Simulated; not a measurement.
# Mg4Cu2Ce2, PBE: a self-consistent calculation at fixed positions

Program: an electronic-structure code (development build), plane waves with its own PAW datasets. The cell is strained, with displaced atoms. It was generated, and needn't be a real material.

## Input

Lengths are in Å, energies in eV and positions fractional. Keys for the starting density, mixing and convergence are left out.

```yaml
crystal:
  lattice:
    - [-3.592486, 7.090309, 3.664545]
    - [3.528745, 0.043625, 3.513554]
    - [3.565302, 3.528028, 0.007069]
  atoms:
    - { symbol: Mg, position: [0.124865, 0.353256, 0.255451] }
    - { symbol: Mg, position: [0.605013, 0.875151, 0.250908] }
    - { symbol: Mg, position: [0.374047, 0.104281, 0.76525] }
    - { symbol: Mg, position: [0.878623, 0.603311, 0.760586] }
    - { symbol: Cu, position: [0.26186, 0.768974, 0.487679] }
    - { symbol: Cu, position: [0.753572, 0.228803, 0.473705] }
    - { symbol: Ce, position: [0.996047, 0.983204, 0.021189] }
    - { symbol: Ce, position: [0.495571, 0.508081, 0.979364] }
kpoints:
  mp_grid: { grid: [2, 4, 5], shift: [0.5, 0.5, 0.0] }
magnetization:
  spin_polarized: false
scf:
  occupations: { method: fermi_dirac, width: 0.0142 }
  lower_state_search: "off"
hamiltonian:
  pseudopotentials: { kind: paw }
  xc: pbe
basis:
  ecutwfc: 420
```

## Result

- Free energy: -34095.3376 eV per cell, -4261.9172 eV per atom (its zero depends on the PAW datasets)
- Energy extrapolated to zero smearing: -34095.3298 eV per cell
- Valence electrons: 102
- k-points at the start of the run: 20
- Spin: not polarised

Electrons near each atom are the smooth valence density's integral over a sphere (radii in Å: Mg 1.40, Cu 1.40, Ce 1.40). The spheres may overlap, only waves up to 11 Å⁻¹ are summed, and the values aren't ionic charges.

| Atom | Electrons |
|---|---|
| Mg 1 | 9.01 |
| Mg 2 | 9.01 |
| Mg 3 | 9.02 |
| Mg 4 | 9.01 |
| Cu 5 | 18.24 |
| Cu 6 | 18.21 |
| Ce 7 | 9.40 |
| Ce 8 | 9.42 |

Long-wave Fourier components of the smooth valence density, as its integral over the cell times exp(-iG·r), in electrons:

| h k l | d, Å | Re | Im |
|---|---|---|---|
| 1 0 0 | 8.300 | -1.54 | -1.06 |
| 0 1 1 | 4.279 | -5.94 | -2.36 |
| 1 0 1 | 4.240 | 1.42 | -0.92 |
| 0 1 0 | 4.227 | 4.94 | 0.37 |
| 2 0 0 | 4.150 | -16.4 | 4.17 |
| 1 1 1 | 4.101 | -19.4 | -1.94 |
| 0 0 1 | 4.089 | -17.9 | -4.03 |
| 1 -1 0 | 4.034 | -21.1 | 1.82 |
| 1 -1 -1 | 3.562 | 11.7 | -4.74 |
| 1 1 0 | 3.546 | 12.1 | -4.56 |
| 2 0 1 | 3.525 | 12.3 | 1.23 |
| 1 0 -1 | 3.279 | -0.32 | 0.64 |
| 2 1 1 | 3.273 | 7.46 | -1.09 |
| 2 -1 0 | 3.228 | -0.47 | -2.73 |

This state isn't known to be the ground state.
